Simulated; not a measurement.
# ScZn2, r2SCAN: a self-consistent calculation at fixed positions

Program: an electronic-structure code (development build), plane waves with its own PAW datasets. The system is an isolated atom, molecule or cluster in a periodic box.

## Input

Lengths are in Å, energies in eV and positions fractional. Keys for the starting density, mixing and convergence are left out.

```yaml
crystal:
  lattice:
    - [11.81204, 0.0, 0.0]
    - [0.0, 13.566853, 0.0]
    - [0.0, 0.0, 15.453372]
  atoms:
    - { symbol: Sc, position: [0.533148834, 0.406466012, 0.516083092] }
    - { symbol: Zn, position: [0.466851166, 0.546695262, 0.356845382] }
    - { symbol: Zn, position: [0.530719064, 0.593533988, 0.643154618] }
kpoints:
  mp_grid: { grid: [1, 1, 1], shift: [0.0, 0.0, 0.0] }
magnetization:
  spin_polarized: false
scf:
  occupations: { method: fermi_dirac }
  lower_state_search: "off"
hamiltonian:
  pseudopotentials: { kind: paw }
  xc: r2scan
basis:
  ecutwfc: 500
```

## Result

- Free energy: -8784.9033 eV per cell, -2928.3011 eV per atom (its zero depends on the PAW datasets)
- Energy extrapolated to zero smearing: -8784.7674 eV per cell
- Valence electrons: 35
- k-points at the start of the run: 1
- Spin: not polarised

Electrons near each atom are the smooth valence density's integral over a sphere (radii in Å: Sc 1.40, Zn 1.40). The spheres may overlap, only waves up to 11 Å⁻¹ are summed, and the values aren't ionic charges.

| Atom | Electrons |
|---|---|
| Sc 1 | 9.18 |
| Zn 2 | 10.84 |
| Zn 3 | 10.84 |

Long-wave Fourier components of the smooth valence density, as its integral over the cell times exp(-iG·r), in electrons:

| h k l | d, Å | Re | Im |
|---|---|---|---|
| 0 0 1 | 15.453 | -25.2 | 1.08 |
| 0 1 0 | 13.567 | -29.7 | 4.05 |
| 1 0 0 | 11.812 | -33.0 | 1.97 |
| 0 1 1 | 10.195 | 19.5 | -0.13 |
| 0 1 -1 | 10.195 | 23.1 | -0.68 |
| 1 0 1 | 9.384 | 20.0 | -3.00 |
| 1 0 -1 | 9.384 | 27.6 | -0.94 |
| 1 1 0 | 8.909 | 28.8 | -5.30 |
| 1 -1 0 | 8.909 | 27.5 | 2.73 |
| 0 0 2 | 7.727 | 4.46 | -1.96 |
| 1 1 1 | 7.718 | -15.8 | 0.32 |
| 1 1 -1 | 7.718 | -26.0 | 3.54 |
| 1 -1 1 | 7.718 | -17.8 | 1.97 |
| 1 -1 -1 | 7.718 | -20.9 | -0.23 |

This state isn't known to be the ground state.
